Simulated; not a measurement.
# Ca2Ir2O6, r2SCAN: a self-consistent calculation at fixed positions

Program: an electronic-structure code (development build), plane waves with its own PAW datasets. The cell matches entry 9010481 of the Crystallography Open Database, at 0.976 times its volume per atom.

## Input

Lengths are in Å, energies in eV and positions fractional. Keys for the starting density, mixing and convergence are left out.

```yaml
crystal:
  lattice:
    - [1.56108982, 4.89353444, 0.0]
    - [1.56108982, -4.89353444, 0.0]
    - [0.0, 0.0, -7.2437504]
  atoms:
    - { symbol: Ca, position: [0.7492, 0.2508, 0.75] }
    - { symbol: Ca, position: [0.2508, 0.7492, 0.25] }
    - { symbol: Ir, position: [0.0, 0.0, 0.0] }
    - { symbol: Ir, position: [0.0, 0.0, 0.5] }
    - { symbol: O, position: [0.0779, 0.9221, 0.75] }
    - { symbol: O, position: [0.9221, 0.0779, 0.25] }
    - { symbol: O, position: [0.3658, 0.6342, 0.5548] }
    - { symbol: O, position: [0.6342, 0.3658, 0.0548] }
    - { symbol: O, position: [0.6342, 0.3658, 0.4452] }
    - { symbol: O, position: [0.3658, 0.6342, 0.9452] }
kpoints:
  mp_grid: { grid: [6, 6, 3], shift: [0.0, 0.0, 0.5] }
magnetization:
  spin_polarized: false
scf:
  occupations: { method: cold, width: 0.1837 }
  lower_state_search: "off"
hamiltonian:
  pseudopotentials: { kind: paw }
  xc: r2scan
basis:
  ecutwfc: 500
```

## Result

- Free energy: -30955.3468 eV per cell, -3095.5347 eV per atom (its zero depends on the PAW datasets)
- Energy extrapolated to zero smearing: -30955.3493 eV per cell
- Valence electrons: 90
- k-points at the start of the run: 26
- Spin: not polarised

Electrons near each atom are the smooth valence density's integral over a sphere (radii in Å: Ca 1.40, Ir 1.40, O 0.95). The spheres may overlap, only waves up to 11 Å⁻¹ are summed, and the values aren't ionic charges.

| Atom | Electrons |
|---|---|
| Ca 1 | 8.70 |
| Ca 2 | 8.70 |
| Ir 3 | 16.34 |
| Ir 4 | 16.34 |
| O 5 | 5.80 |
| O 6 | 5.80 |
| O 7 | 5.72 |
| O 8 | 5.72 |
| O 9 | 5.72 |
| O 10 | 5.72 |

Long-wave Fourier components of the smooth valence density, as its integral over the cell times exp(-iG·r), in electrons:

| h k l | d, Å | Re | Im |
|---|---|---|---|
| 1 -1 0 | 4.894 | 15.1 | 0.00 |
| 1 -1 1 | 4.055 | 1.70 | 0.00 |
| 1 -1 -1 | 4.055 | -1.70 | 0.00 |
| 0 0 2 | 3.622 | 15.2 | 0.00 |
| 0 1 0 | 2.974 | 15.3 | 0.00 |
| 1 0 0 | 2.974 | 15.3 | 0.00 |
| 1 -1 2 | 2.911 | 23.5 | 0.00 |
| 1 -1 -2 | 2.911 | 23.5 | 0.00 |
| 0 1 1 | 2.752 | 2.21 | 0.00 |
| 0 1 -1 | 2.752 | -2.21 | 0.00 |
| 1 0 1 | 2.752 | -2.21 | 0.00 |
| 1 0 -1 | 2.752 | 2.21 | 0.00 |
| 2 -2 0 | 2.447 | 7.03 | 0.00 |
| 2 -2 1 | 2.318 | 7.51 | 0.00 |

This state isn't known to be the ground state.
